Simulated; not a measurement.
# In2Tm4, PBE +U: a self-consistent calculation at fixed positions

Program: an electronic-structure code (development build), plane waves with its own PAW datasets. The cell matches entry 1538933 of the Crystallography Open Database, at 0.987 times its volume per atom.

## Input

Lengths are in Å, energies in eV and positions fractional. Keys for the starting density, mixing and convergence are left out.

```yaml
crystal:
  lattice:
    - [5.2501002, 0.0, 0.0]
    - [-2.6250501, 4.54672216, 0.0]
    - [0.0, 0.0, 6.5909961]
  atoms:
    - { symbol: In, position: [0.3333, 0.6667, 0.25], spin: 0.0 }
    - { symbol: In, position: [0.6666, 0.3333, 0.75], spin: 0.0 }
    - { symbol: Tm, position: [0.3333, 0.6667, 0.75], spin: 2.0 }
    - { symbol: Tm, position: [0.6666, 0.3333, 0.25], spin: 2.0 }
    - { symbol: Tm, position: [0.0, 0.0, 0.0], spin: 2.0 }
    - { symbol: Tm, position: [0.0, 0.0, 0.5], spin: 2.0 }
kpoints:
  mp_grid: { grid: [4, 4, 3], shift: [0.0, 0.0, 0.5] }
magnetization:
  spin_polarized: true
scf:
  occupations: { method: fermi_dirac, width: 0.024 }
hamiltonian:
  pseudopotentials: { kind: paw }
  xc: pbe
  hubbard:
    projectors: all-electron-ortho-atomic
    sites: [{ species: Tm, l: f, u: 6.79, j: 0.67 }]
basis:
  ecutwfc: 420
```

## Result

- Free energy: -62841.1282 eV per cell, -10473.5214 eV per atom (its zero depends on the PAW datasets)
- Energy extrapolated to zero smearing: -62841.1231 eV per cell
- Valence electrons: 118
- k-points at the start of the run: 26 (the crystal's symmetry wasn't imposed)
- Spin: collinear
- Total spin moment of the cell: about 6.0 μB

Electrons near each atom are the smooth valence density's integral over a sphere (radii in Å: In 1.40, Tm 1.40). The spheres may overlap, only waves up to 11 Å⁻¹ are summed, and the values aren't ionic charges. The spin moments are the program's own, from other spheres that don't overlap.

| Atom | Electrons | Spin moment, μB |
|---|---|---|
| In 1 | 11.61 | 0.15 |
| In 2 | 11.61 | 0.15 |
| Tm 3 | 20.97 | 1.16 |
| Tm 4 | 20.97 | 1.16 |
| Tm 5 | 20.95 | 1.16 |
| Tm 6 | 20.95 | 1.16 |

Long-wave Fourier components of the smooth valence density, as its integral over the cell times exp(-iG·r), in electrons:

| h k l | d, Å | Re | Im |
|---|---|---|---|
| 0 1 0 | 4.547 | 8.95 | 0.00 |
| 1 0 0 | 4.547 | 8.93 | -0.01 |
| 1 -1 0 | 4.547 | 8.93 | -0.01 |
| 0 1 1 | 3.743 | -15.0 | 0.00 |
| 0 1 -1 | 3.743 | 15.0 | 0.00 |
| 1 0 1 | 3.743 | 15.0 | 0.00 |
| 1 0 -1 | 3.743 | -15.0 | 0.00 |
| 1 -1 1 | 3.743 | -15.0 | 0.00 |
| 1 -1 -1 | 3.743 | 15.0 | 0.00 |
| 0 0 2 | 3.296 | -16.5 | 0.00 |
| 0 1 2 | 2.668 | 51.0 | 0.00 |
| 0 1 -2 | 2.668 | 51.0 | 0.00 |
| 1 0 2 | 2.668 | 51.0 | 0.01 |
| 1 0 -2 | 2.668 | 51.0 | 0.01 |

This state isn't known to be the ground state. An open f shell has many self-consistent states, and a run often ends in a higher one.
